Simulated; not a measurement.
# CrF6MgN, PBE +U: a self-consistent calculation at fixed positions

Program: an electronic-structure code (development build), plane waves with its own PAW datasets. The cell is a crystal's, with a point defect. It was generated, and needn't be a real material.

## Input

Lengths are in Å, energies in eV and positions fractional. Keys for the starting density, mixing and convergence are left out.

```yaml
crystal:
  lattice:
    - [5.310808, -0.111616, 0.020516]
    - [-2.752066, 4.734446, 0.034697]
    - [0.082097, -3.074418, 4.549893]
  atoms:
    - { symbol: Cr, position: [0.999528, 0.98035, 0.01356], spin: 3.0 }
    - { symbol: F, position: [0.257208, 0.947487, 0.806008] }
    - { symbol: F, position: [0.877206, 0.094044, 0.750107] }
    - { symbol: F, position: [0.663343, 0.537348, 0.78849] }
    - { symbol: F, position: [0.757617, 0.123933, 0.237471] }
    - { symbol: F, position: [0.147547, 0.893072, 0.238674] }
    - { symbol: F, position: [0.357553, 0.514131, 0.248934] }
    - { symbol: Mg, position: [0.497955, 0.03136, 0.507342] }
    - { symbol: "N", position: [0.681938, 0.364491, 0.100029] }
kpoints:
  mp_grid: { grid: [4, 5, 4], shift: [0.5, 0.5, 0.5] }
magnetization:
  spin_polarized: true
scf:
  occupations: { method: fermi_dirac }
  lower_state_search: "off"
hamiltonian:
  pseudopotentials: { kind: paw }
  xc: pbe
  hubbard:
    projectors: all-electron-ortho-atomic
    sites: [{ species: Cr, l: d, u: 5.88, j: 0.96 }]
basis:
  ecutwfc: 420
```

## Result

- Free energy: -10532.2659 eV per cell, -1170.2518 eV per atom (its zero depends on the PAW datasets)
- Energy extrapolated to zero smearing: -10532.2409 eV per cell
- Valence electrons: 71
- k-points at the start of the run: 40
- Spin: collinear
- Total spin moment of the cell: about 5.0 μB

Electrons near each atom are the smooth valence density's integral over a sphere (radii in Å: Cr 1.40, F 0.96, Mg 1.40, N 1.02). The spheres may overlap, only waves up to 11 Å⁻¹ are summed, and the values aren't ionic charges. The spin moments are the program's own, from other spheres that don't overlap.

| Atom | Electrons | Spin moment, μB |
|---|---|---|
| Cr 1 | 14.35 | 2.22 |
| F 2 | 6.77 | 0.10 |
| F 3 | 6.67 | 0.04 |
| F 4 | 6.75 | 0.04 |
| F 5 | 6.69 | 0.01 |
| F 6 | 6.77 | 0.05 |
| F 7 | 6.65 | 0.00 |
| Mg 8 | 9.30 | 0.00 |
| N 9 | 4.00 | 1.51 |

Eigenvalues of the Hubbard occupation matrices (spin up; spin down):

- Cr 1 3d: 0.22 0.23 0.97 0.97 0.98; 0.07 0.07 0.08 0.20 0.21

Long-wave Fourier components of the smooth valence density, as its integral over the cell times exp(-iG·r), in electrons:

| h k l | d, Å | Re | Im |
|---|---|---|---|
| 0 0 1 | 4.579 | 10.9 | -3.37 |
| 1 -1 0 | 4.451 | 4.07 | -7.06 |
| 0 1 -1 | 4.399 | 3.40 | -1.20 |
| 1 0 0 | 4.328 | 2.47 | 3.21 |
| 0 1 0 | 3.900 | 23.4 | -2.86 |
| 1 -1 1 | 3.875 | 21.5 | -1.55 |
| 1 0 -1 | 3.756 | 21.3 | 1.41 |
| 1 -1 -1 | 2.776 | 9.76 | -7.57 |
| 1 0 1 | 2.760 | 9.31 | 1.96 |
| 0 1 -2 | 2.742 | 12.0 | 0.10 |
| 1 -2 1 | 2.738 | 2.33 | -0.68 |
| 2 -1 0 | 2.654 | 5.02 | 0.80 |
| 1 1 -1 | 2.640 | 4.79 | 3.39 |
| 0 1 1 | 2.389 | 0.42 | 3.34 |

This state isn't known to be the ground state.
